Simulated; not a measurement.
# Cd2F4, a composed functional: a self-consistent calculation at fixed positions

Program: an electronic-structure code (development build), plane waves with its own PAW datasets. The cell is strained, with displaced atoms. It was generated, and needn't be a real material.

## Input

Lengths are in Å, energies in eV and positions fractional. Keys for the starting density, mixing and convergence are left out.

```yaml
crystal:
  lattice:
    - [-2.754529, -0.018422, 2.78652]
    - [2.746887, 0.001132, 2.778878]
    - [0.019554, 5.531599, -0.01729]
  atoms:
    - { symbol: Cd, position: [0.026004, 0.98379, 0.00392] }
    - { symbol: Cd, position: [0.497471, 0.490587, 0.496712] }
    - { symbol: F, position: [0.001968, 0.556335, 0.240841] }
    - { symbol: F, position: [0.449052, 0.98383, 0.760556] }
    - { symbol: F, position: [0.008127, 0.472716, 0.723355] }
    - { symbol: F, position: [0.520737, 0.95942, 0.255536] }
kpoints:
  mp_grid: { grid: [3, 3, 2], shift: [0, 0, 0] }
magnetization:
  spin_polarized: false
scf:
  occupations: { method: gaussian, width: 0.0434 }
hamiltonian:
  pseudopotentials: { kind: paw }
  xc:
    exchange: hjs_pbesol
    correlation: pbesol
    exx: { coeff: 0.237, omega: 0.164 }
basis:
  ecutwfc: 420
```

## Result

The hybrid ran on the mesh above. Its free energy and density were then corrected to a 5×5×3 mesh, by adding the change that a PBEsol run showed between the two meshes.

- Free energy: -19623.2525 eV per cell, -3270.5421 eV per atom (its zero depends on the PAW datasets)
- Valence electrons: 68
- k-points at the start of the run: 10
- Spin: not polarised

Electrons near each atom are the smooth valence density's integral over a sphere (radii in Å: Cd 1.40, F 0.96). The spheres may overlap, only waves up to 11 Å⁻¹ are summed, and the values aren't ionic charges.

| Atom | Electrons |
|---|---|
| Cd 1 | 18.50 |
| Cd 2 | 18.41 |
| F 3 | 6.73 |
| F 4 | 6.72 |
| F 5 | 6.71 |
| F 6 | 6.71 |

Long-wave Fourier components of the smooth valence density, as its integral over the cell times exp(-iG·r), in electrons:

| h k l | d, Å | Re | Im |
|---|---|---|---|
| 0 0 1 | 5.531 | -0.52 | -0.86 |
| 1 0 0 | 3.918 | 0.16 | -4.30 |
| 0 1 0 | 3.907 | 0.20 | 3.93 |
| 1 0 -1 | 3.211 | 24.3 | -2.28 |
| 0 1 1 | 3.192 | 32.4 | 2.40 |
| 0 1 -1 | 3.190 | 24.8 | 2.61 |
| 1 0 1 | 3.183 | 29.6 | -2.01 |
| 1 1 0 | 2.783 | 5.20 | -1.40 |
| 0 0 2 | 2.766 | 4.71 | -1.38 |
| 1 -1 0 | 2.751 | 4.79 | -3.65 |
| 1 1 -1 | 2.492 | -3.32 | -1.16 |
| 1 1 1 | 2.480 | 4.14 | -1.88 |
| 1 -1 -1 | 2.470 | -0.14 | -2.09 |
| 1 -1 1 | 2.456 | 0.07 | -3.77 |

This state isn't known to be the ground state.
